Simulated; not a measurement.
# TiF6Sc, PBE: a self-consistent calculation at fixed positions

Program: an electronic-structure code (development build), plane waves with its own PAW datasets. The cell is a known structure type with other elements put in, then strained and with its atoms displaced. It was generated, and needn't be a real material.

## Input

Lengths are in Å, energies in eV and positions fractional. Keys for the starting density, mixing and convergence are left out.

```yaml
crystal:
  lattice:
    - [-0.006544, 4.090544, 4.106197]
    - [4.15466, 0.014508, 4.085144]
    - [4.217078, 4.13191, -0.047909]
  atoms:
    - { symbol: Ti, position: [0.490995, 0.504277, 0.529225] }
    - { symbol: F, position: [0.283454, 0.256725, 0.739849] }
    - { symbol: F, position: [0.752411, 0.80073, 0.242645] }
    - { symbol: F, position: [0.727876, 0.249938, 0.207667] }
    - { symbol: F, position: [0.214897, 0.791999, 0.781541] }
    - { symbol: F, position: [0.298833, 0.730376, 0.225449] }
    - { symbol: F, position: [0.788932, 0.215564, 0.741234] }
    - { symbol: Sc, position: [0.066501, 0.990835, 0.995642] }
kpoints:
  mp_grid: { grid: [4, 4, 4], shift: [0.5, 0.0, 0.0] }
magnetization:
  spin_polarized: true
scf:
  occupations: { method: fermi_dirac }
hamiltonian:
  pseudopotentials: { kind: paw }
  xc: pbe
basis:
  ecutwfc: 420
```

## Result

- Free energy: -9495.5899 eV per cell, -1186.9487 eV per atom (its zero depends on the PAW datasets)
- Energy extrapolated to zero smearing: -9495.5264 eV per cell
- Valence electrons: 65
- k-points at the start of the run: 32
- Spin: collinear
- Total spin moment of the cell: about 1.0 μB

Electrons near each atom are the smooth valence density's integral over a sphere (radii in Å: Ti 1.40, F 0.96, Sc 1.40). The spheres may overlap, only waves up to 11 Å⁻¹ are summed, and the values aren't ionic charges. The spin moments are the program's own, from other spheres that don't overlap.

| Atom | Electrons | Spin moment, μB |
|---|---|---|
| Ti 1 | 10.73 | 0.70 |
| F 2 | 6.76 | 0.00 |
| F 3 | 6.68 | -0.01 |
| F 4 | 6.67 | -0.01 |
| F 5 | 6.78 | 0.00 |
| F 6 | 6.75 | 0.00 |
| F 7 | 6.68 | 0.00 |
| Sc 8 | 10.57 | 0.00 |

Long-wave Fourier components of the smooth valence density, as its integral over the cell times exp(-iG·r), in electrons:

| h k l | d, Å | Re | Im |
|---|---|---|---|
| 0 0 1 | 4.835 | 2.72 | 1.93 |
| 1 0 0 | 4.771 | -2.75 | -3.23 |
| 1 1 1 | 4.761 | 3.12 | -1.02 |
| 0 1 0 | 4.740 | 3.07 | 0.23 |
| 0 1 1 | 4.188 | 28.7 | 1.86 |
| 1 1 0 | 4.119 | 28.5 | 0.50 |
| 1 0 1 | 4.104 | 27.6 | 0.05 |
| 1 0 -1 | 2.961 | 1.40 | -4.72 |
| 1 1 2 | 2.951 | 3.15 | -8.42 |
| 0 1 -1 | 2.917 | 2.46 | 1.36 |
| 1 2 1 | 2.913 | 3.95 | 3.72 |
| 1 -1 0 | 2.912 | 2.91 | -0.14 |
| 2 1 1 | 2.898 | 0.88 | 4.47 |
| 0 1 2 | 2.540 | -7.05 | 3.68 |

This state isn't known to be the ground state.
